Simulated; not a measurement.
# Cl6PdIn, a composed functional: a self-consistent calculation at fixed positions

Program: an electronic-structure code (development build), plane waves with its own PAW datasets. The cell is a slab in vacuum. It was generated, and needn't be a real material.

## Input

Lengths are in Å, energies in eV and positions fractional. Keys for the starting density, mixing and convergence are left out.

```yaml
crystal:
  lattice:
    - [8.897911, 0.0, 0.0]
    - [0.663705, -6.82992, 0.0]
    - [0.0, 0.0, 19.54526876]
  atoms:
    - { symbol: Cl, position: [0.474066, 0.423508, 0.50953943] }
    - { symbol: Cl, position: [0.137252, 0.802641, 0.49334018] }
    - { symbol: Cl, position: [0.848844, 0.090447, 0.48082071] }
    - { symbol: Cl, position: [0.127009, 0.235226, 0.54129695] }
    - { symbol: Cl, position: [0.486357, 0.889486, 0.56033522] }
    - { symbol: Cl, position: [0.802702, 0.566558, 0.56511215] }
    - { symbol: Pd, position: [0.058409, 0.080847, 0.43488786] }
    - { symbol: In, position: [0.587478, 0.084636, 0.44214966] }
kpoints:
  mp_grid: { grid: [2, 3, 1], shift: [0.0, 0.5, 0.0] }
magnetization:
  spin_polarized: false
scf:
  occupations: { method: fermi_dirac, width: 0.045 }
  lower_state_search: "off"
hamiltonian:
  pseudopotentials: { kind: paw }
  xc: { exchange: r2scan, correlation: pbe }
efield:
  axis: 3
  dipole_correction: true
basis:
  ecutwfc: 500
```

## Result

- Free energy: -19095.5971 eV per cell, -2386.9496 eV per atom (its zero depends on the PAW datasets)
- Energy extrapolated to zero smearing: -19095.5413 eV per cell
- Valence electrons: 73
- k-points at the start of the run: 4
- Spin: not polarised

Electrons near each atom are the smooth valence density's integral over a sphere (radii in Å: Cl 1.28, Pd 1.40, In 1.40). The spheres may overlap, only waves up to 11 Å⁻¹ are summed, and the values aren't ionic charges.

| Atom | Electrons |
|---|---|
| Cl 1 | 6.04 |
| Cl 2 | 6.12 |
| Cl 3 | 6.43 |
| Cl 4 | 6.04 |
| Cl 5 | 6.01 |
| Cl 6 | 5.93 |
| Pd 7 | 17.35 |
| In 8 | 11.17 |

Long-wave Fourier components of the smooth valence density, as its integral over the cell times exp(-iG·r), in electrons:

| h k l | d, Å | Re | Im |
|---|---|---|---|
| 0 0 1 | 19.545 | -68.3 | -4.92 |
| 0 0 2 | 9.773 | 55.3 | 8.93 |
| 1 0 0 | 8.856 | 7.27 | 0.41 |
| 1 0 1 | 8.067 | -7.52 | -4.14 |
| 1 0 -1 | 8.067 | -5.91 | 3.91 |
| 0 1 0 | 6.830 | 25.0 | -13.4 |
| 1 0 2 | 6.562 | 6.34 | 6.52 |
| 1 0 -2 | 6.562 | 3.98 | -7.81 |
| 0 0 3 | 6.515 | -37.4 | -11.3 |
| 0 1 1 | 6.448 | -28.9 | 2.33 |
| 0 1 -1 | 6.448 | -17.2 | 22.7 |
| 1 1 0 | 5.681 | 8.58 | -7.43 |
| 0 1 2 | 5.598 | 27.9 | 8.21 |
| 0 1 -2 | 5.598 | 7.23 | -28.3 |

This state isn't known to be the ground state.
